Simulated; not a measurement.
# SH2, r2SCAN: a self-consistent calculation at fixed positions

Program: an electronic-structure code (development build), plane waves with its own PAW datasets. The system is an isolated atom, molecule or cluster in a periodic box.

## Input

Lengths are in Å, energies in eV and positions fractional. Keys for the starting density, mixing and convergence are left out.

```yaml
crystal:
  lattice:
    - [9.569516, 0.0, 0.0]
    - [0.0, 8.60488, 0.0]
    - [0.0, 0.0, 8.698165]
  atoms:
    - { symbol: S, position: [0.464744569, 0.549850396, 0.554678107] }
    - { symbol: H, position: [0.404773169, 0.450149604, 0.445321893] }
    - { symbol: H, position: [0.595226831, 0.482922005, 0.553121418] }
kpoints:
  mp_grid: { grid: [1, 1, 1], shift: [0.0, 0.0, 0.0] }
magnetization:
  spin_polarized: false
scf:
  occupations: { method: fermi_dirac }
  lower_state_search: "off"
hamiltonian:
  pseudopotentials: { kind: paw }
  xc: r2scan
basis:
  ecutwfc: 500
```

## Result

- Free energy: -937.9108 eV per cell, -312.6369 eV per atom (its zero depends on the PAW datasets)
- Energy extrapolated to zero smearing: -937.9108 eV per cell
- Valence electrons: 8
- k-points at the start of the run: 1
- Spin: not polarised

Electrons near each atom are the smooth valence density's integral over a sphere (radii in Å: S 1.32, H 0.66). The spheres may overlap, only waves up to 11 Å⁻¹ are summed, and the values aren't ionic charges.

| Atom | Electrons |
|---|---|
| S 1 | 5.54 |
| H 2 | 0.70 |
| H 3 | 0.73 |

Long-wave Fourier components of the smooth valence density, as its integral over the cell times exp(-iG·r), in electrons:

| h k l | d, Å | Re | Im |
|---|---|---|---|
| 1 0 0 | 9.569 | -7.02 | -1.26 |
| 0 0 1 | 8.698 | -6.84 | 1.87 |
| 0 1 0 | 8.605 | -6.94 | 1.37 |
| 1 0 1 | 6.437 | 6.15 | -0.63 |
| 1 0 -1 | 6.437 | 5.85 | 2.71 |
| 1 1 0 | 6.399 | 6.31 | -0.20 |
| 1 -1 0 | 6.399 | 5.84 | 2.32 |
| 0 1 1 | 6.117 | 5.45 | -2.78 |
| 0 1 -1 | 6.117 | 6.42 | 0.47 |
| 1 1 1 | 5.154 | -5.06 | 1.80 |
| 1 1 -1 | 5.154 | -5.72 | -1.40 |
| 1 -1 1 | 5.154 | -5.55 | -0.65 |
| 1 -1 -1 | 5.154 | -4.48 | -3.25 |
| 2 0 0 | 4.785 | 4.65 | 1.92 |

This state isn't known to be the ground state.
